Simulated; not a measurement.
# GaMn3N, r2SCAN50: a self-consistent calculation at fixed positions

Program: an electronic-structure code (development build), plane waves with its own PAW datasets. The cell is strained, with displaced atoms. It was generated, and needn't be a real material.

## Input

Lengths are in Å, energies in eV and positions fractional. Keys for the starting density, mixing and convergence are left out.

```yaml
crystal:
  lattice:
    - [3.889762, 0.018484, 0.011487]
    - [0.018484, 3.888311, 0.013146]
    - [0.011487, 0.013146, 3.879607]
  atoms:
    - { symbol: Ga, position: [0.991185, 0.995961, 0.993652], spin: 0.0 }
    - { symbol: Mn, position: [0.996009, 0.493359, 0.491187], spin: 4.5 }
    - { symbol: Mn, position: [0.47926, 0.987105, 0.508027], spin: 4.5 }
    - { symbol: Mn, position: [0.506595, 0.481276, 0.006268], spin: 4.5 }
    - { symbol: "N", position: [0.491242, 0.494377, 0.505085], spin: 0.0 }
kpoints:
  mp_grid: { grid: [5, 5, 5], shift: [0, 0, 0] }
magnetization:
  spin_polarized: true
scf:
  occupations: { method: fermi_dirac }
hamiltonian:
  pseudopotentials: { kind: paw }
  xc: r2scan50
basis:
  ecutwfc: 500
```

## Result

- Free energy: -15877.7972 eV per cell, -3175.5594 eV per atom (its zero depends on the PAW datasets)
- Energy extrapolated to zero smearing: -15877.7960 eV per cell
- Valence electrons: 63
- k-points at the start of the run: 63
- Spin: collinear
- Total spin moment of the cell: about 4.0 μB

Electrons near each atom are the smooth valence density's integral over a sphere (radii in Å: Ga 1.40, Mn 1.40, N 1.02). The spheres may overlap, only waves up to 11 Å⁻¹ are summed, and the values aren't ionic charges. The spin moments are the program's own, from other spheres that don't overlap.

| Atom | Electrons | Spin moment, μB |
|---|---|---|
| Ga 1 | 12.44 | -0.10 |
| Mn 2 | 14.92 | -3.69 |
| Mn 3 | 14.89 | 3.68 |
| Mn 4 | 14.89 | 3.70 |
| N 5 | 5.39 | -0.05 |

Long-wave Fourier components of the smooth valence density, as the integral over the cell of the density times exp(-iG·r), in electrons:

| h k l | d, Å | Re | Im |
|---|---|---|---|
| 1 0 0 | 3.890 | -5.29 | -0.40 |
| 0 1 0 | 3.888 | -5.43 | -0.80 |
| 0 0 1 | 3.880 | -5.46 | 0.02 |
| 1 1 0 | 2.763 | 2.29 | -0.98 |
| 0 1 1 | 2.756 | 2.05 | 0.46 |
| 1 0 1 | 2.755 | 2.11 | 1.69 |
| 1 0 -1 | 2.739 | 1.93 | 2.50 |
| 0 1 -1 | 2.737 | 2.26 | -2.87 |
| 1 -1 0 | 2.737 | 1.98 | -1.54 |
| 1 1 1 | 2.260 | 30.1 | 3.45 |
| 1 1 -1 | 2.241 | 29.8 | 3.23 |
| 1 -1 -1 | 2.237 | 29.9 | -0.98 |
| 1 -1 1 | 2.236 | 29.9 | -0.79 |
| 2 0 0 | 1.945 | 30.5 | 2.63 |

This state isn't known to be the ground state.
